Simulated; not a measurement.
# Cd2Se6O2, r2SCAN: a self-consistent calculation at fixed positions

Program: an electronic-structure code (development build), plane waves with its own PAW datasets. The cell is a known structure type with other elements put in, at an estimated volume. It was generated, and needn't be a real material.

## Input

Lengths are in Å, energies in eV and positions fractional. Keys for the starting density, mixing and convergence are left out.

```yaml
crystal:
  lattice:
    - [3.921957, 0.0, 0.0]
    - [1.960978, -6.225367, 0.0]
    - [0.0, 0.0, -9.038386]
  atoms:
    - { symbol: Cd, position: [0.74907, 0.50186, 0.75] }
    - { symbol: Cd, position: [0.25093, 0.49814, 0.25] }
    - { symbol: Se, position: [0.08274, 0.83452, 0.75] }
    - { symbol: Se, position: [0.91726, 0.16548, 0.25] }
    - { symbol: O, position: [0.0, 0.0, 0.0] }
    - { symbol: O, position: [0.0, 0.0, 0.5] }
    - { symbol: Se, position: [0.35502, 0.28996, 0.94136] }
    - { symbol: Se, position: [0.64498, 0.71004, 0.44136] }
    - { symbol: Se, position: [0.64498, 0.71004, 0.05864] }
    - { symbol: Se, position: [0.35502, 0.28996, 0.55864] }
kpoints:
  mp_grid: { grid: [5, 3, 2], shift: [0.5, 0.0, 0.0] }
magnetization:
  spin_polarized: false
scf:
  occupations: { method: cold, width: 0.042 }
  lower_state_search: "off"
hamiltonian:
  pseudopotentials: { kind: paw }
  xc: r2scan
total_charge: 1
basis:
  ecutwfc: 500
```

## Result

- Free energy: -50538.6312 eV per cell, -5053.8631 eV per atom (its zero depends on the PAW datasets)
- Energy extrapolated to zero smearing: -50538.6296 eV per cell
- Valence electrons: 147
- k-points at the start of the run: 16
- Spin: not polarised

Electrons near each atom are the smooth valence density's integral over a sphere (radii in Å: Cd 1.40, Se 1.40, O 0.95). The spheres may overlap, only waves up to 11 Å⁻¹ are summed, and the values aren't ionic charges.

| Atom | Electrons |
|---|---|
| Cd 1 | 18.53 |
| Cd 2 | 18.53 |
| Se 3 | 14.54 |
| Se 4 | 14.54 |
| O 5 | 5.24 |
| O 6 | 5.24 |
| Se 7 | 14.51 |
| Se 8 | 14.51 |
| Se 9 | 14.51 |
| Se 10 | 14.51 |

Long-wave Fourier components of the smooth valence density, as its integral over the cell times exp(-iG·r), in electrons:

| h k l | d, Å | Re | Im |
|---|---|---|---|
| 0 1 0 | 6.225 | -24.3 | 0.00 |
| 0 1 1 | 5.127 | -4.92 | 0.00 |
| 0 1 -1 | 5.127 | 4.92 | 0.00 |
| 0 0 2 | 4.519 | -9.78 | 0.00 |
| 1 0 0 | 3.741 | 0.80 | 0.00 |
| 1 1 0 | 3.741 | 0.81 | 0.00 |
| 0 1 2 | 3.657 | 18.6 | 0.00 |
| 0 1 -2 | 3.657 | 18.6 | 0.00 |
| 1 0 1 | 3.456 | -4.27 | 0.00 |
| 1 0 -1 | 3.456 | 4.27 | 0.00 |
| 1 1 1 | 3.456 | 4.27 | 0.00 |
| 1 1 -1 | 3.456 | -4.27 | 0.00 |
| 0 2 0 | 3.113 | -12.9 | 0.00 |
| 0 2 1 | 2.943 | -25.3 | 0.00 |

This state isn't known to be the ground state.
